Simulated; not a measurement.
# Bi2Fe2O6, r2SCAN: a self-consistent calculation at fixed positions

Program: an electronic-structure code (development build), plane waves with its own PAW datasets. The cell matches entry 2102911 of the Crystallography Open Database, at 0.988 times its volume per atom.

## Input

Lengths are in Å, energies in eV and positions fractional. Keys for the starting density, mixing and convergence are left out.

```yaml
crystal:
  lattice:
    - [2.78377266, 1.60720832, 4.6179712]
    - [-2.78377266, 1.60720832, 4.6179712]
    - [0.0, -3.2144266, 4.6179712]
  atoms:
    - { symbol: Bi, position: [0.0, 0.0, 0.0] }
    - { symbol: Bi, position: [0.5, 0.5, 0.5] }
    - { symbol: Fe, position: [0.22084, 0.22084, 0.22084] }
    - { symbol: Fe, position: [0.72084, 0.72084, 0.72084] }
    - { symbol: O, position: [0.40019, 0.52289, 0.93529] }
    - { symbol: O, position: [0.93529, 0.40019, 0.52289] }
    - { symbol: O, position: [0.52289, 0.93529, 0.40019] }
    - { symbol: O, position: [0.43529, 0.02289, 0.90019] }
    - { symbol: O, position: [0.02289, 0.90019, 0.43529] }
    - { symbol: O, position: [0.90019, 0.43529, 0.02289] }
kpoints:
  mp_grid: { grid: [4, 4, 4], shift: [0.0, 0.0, 0.0] }
magnetization:
  spin_polarized: false
scf:
  occupations: { method: fermi_dirac }
  lower_state_search: "off"
hamiltonian:
  pseudopotentials: { kind: paw }
  xc: r2scan
basis:
  ecutwfc: 500
```

## Result

- Free energy: -37201.0022 eV per cell, -3720.1002 eV per atom (its zero depends on the PAW datasets)
- Energy extrapolated to zero smearing: -37200.8553 eV per cell
- Valence electrons: 98
- k-points at the start of the run: 13
- Spin: not polarised

Electrons near each atom are the smooth valence density's integral over a sphere (radii in Å: Bi 1.40, Fe 1.40, O 0.95). The spheres may overlap, only waves up to 11 Å⁻¹ are summed, and the values aren't ionic charges.

| Atom | Electrons |
|---|---|
| Bi 1 | 12.60 |
| Bi 2 | 12.60 |
| Fe 3 | 16.10 |
| Fe 4 | 16.10 |
| O 5 | 5.67 |
| O 6 | 5.67 |
| O 7 | 5.67 |
| O 8 | 5.67 |
| O 9 | 5.67 |
| O 10 | 5.67 |

Long-wave Fourier components of the smooth valence density, as its integral over the cell times exp(-iG·r), in electrons:

| h k l | d, Å | Re | Im |
|---|---|---|---|
| 1 0 1 | 3.957 | -10.3 | -15.8 |
| 1 1 0 | 3.957 | -10.3 | -15.8 |
| 0 1 1 | 3.957 | -10.3 | -15.8 |
| 1 1 2 | 2.813 | 26.4 | 8.53 |
| 2 1 1 | 2.813 | 26.4 | 8.53 |
| 1 2 1 | 2.813 | 26.4 | 8.53 |
| 0 1 -1 | 2.784 | 26.6 | 0.00 |
| 1 0 -1 | 2.784 | 26.6 | 0.00 |
| 1 -1 0 | 2.784 | 26.6 | 0.00 |
| 1 0 2 | 2.384 | 8.39 | -6.73 |
| 2 1 0 | 2.384 | 8.39 | -6.73 |
| 0 1 2 | 2.384 | -8.39 | 6.73 |
| 0 2 1 | 2.384 | 8.39 | -6.73 |
| 1 2 0 | 2.384 | -8.39 | 6.73 |

This state isn't known to be the ground state.
